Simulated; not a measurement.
# Li4Si2Ba2, RPBE: a self-consistent calculation at fixed positions

Program: an electronic-structure code (development build), plane waves with its own PAW datasets. The cell is strained, with displaced atoms. It was generated, and needn't be a real material.

## Input

Lengths are in Å, energies in eV and positions fractional. Keys for the starting density, mixing and convergence are left out.

```yaml
crystal:
  lattice:
    - [4.776302, -0.039996, -0.016005]
    - [-0.056956, 6.729549, 0.027415]
    - [-0.021104, 0.025384, 6.248402]
  atoms:
    - { symbol: Li, position: [0.065547, 0.272859, 0.622457] }
    - { symbol: Li, position: [0.96736, 0.783594, 0.586377] }
    - { symbol: Li, position: [0.49639, 0.278849, 0.398203] }
    - { symbol: Li, position: [0.547405, 0.777832, 0.428305] }
    - { symbol: Si, position: [0.983574, 0.510866, 0.275679] }
    - { symbol: Si, position: [0.540055, 0.973348, 0.673731] }
    - { symbol: Ba, position: [0.023519, 0.996533, 0.125175] }
    - { symbol: Ba, position: [0.470524, 0.488476, 0.910104] }
kpoints:
  mp_grid: { grid: [4, 3, 3], shift: [0.5, 0.5, 0.5] }
magnetization:
  spin_polarized: false
scf:
  occupations: { method: fermi_dirac, width: 0.1431 }
  lower_state_search: "off"
hamiltonian:
  pseudopotentials: { kind: paw }
  xc: rpbe
basis:
  ecutwfc: 420
```

## Result

- Free energy: -14018.4838 eV per cell, -1752.3105 eV per atom (its zero depends on the PAW datasets)
- Energy extrapolated to zero smearing: -14018.4232 eV per cell
- Valence electrons: 40
- k-points at the start of the run: 18
- Spin: not polarised

Electrons near each atom are the smooth valence density's integral over a sphere (radii in Å: Li 1.40, Si 1.40, Ba 1.40). The spheres may overlap, only waves up to 11 Å⁻¹ are summed, and the values aren't ionic charges.

| Atom | Electrons |
|---|---|
| Li 1 | 2.58 |
| Li 2 | 2.77 |
| Li 3 | 2.64 |
| Li 4 | 3.06 |
| Si 5 | 3.06 |
| Si 6 | 3.15 |
| Ba 7 | 7.37 |
| Ba 8 | 7.39 |

Long-wave Fourier components of the smooth valence density, as the integral over the cell of the density times exp(-iG·r), in electrons:

| h k l | d, Å | Re | Im |
|---|---|---|---|
| 0 1 0 | 6.729 | 0.14 | 0.39 |
| 0 0 1 | 6.248 | 1.08 | -1.16 |
| 1 0 0 | 4.776 | -0.07 | -0.88 |
| 0 1 1 | 4.597 | -1.66 | -3.56 |
| 0 1 -1 | 4.560 | -1.96 | 1.46 |
| 1 -1 0 | 3.926 | 8.28 | 0.34 |
| 1 1 0 | 3.864 | 4.09 | 1.26 |
| 1 0 -1 | 3.807 | -0.01 | 3.36 |
| 1 0 1 | 3.782 | 0.62 | -6.88 |
| 0 2 0 | 3.364 | 3.77 | 3.76 |
| 1 -1 -1 | 3.339 | 7.67 | -0.40 |
| 1 -1 1 | 3.309 | 3.29 | -0.41 |
| 1 1 -1 | 3.287 | 8.72 | 1.11 |
| 1 1 1 | 3.285 | 7.69 | -1.08 |

This state isn't known to be the ground state.
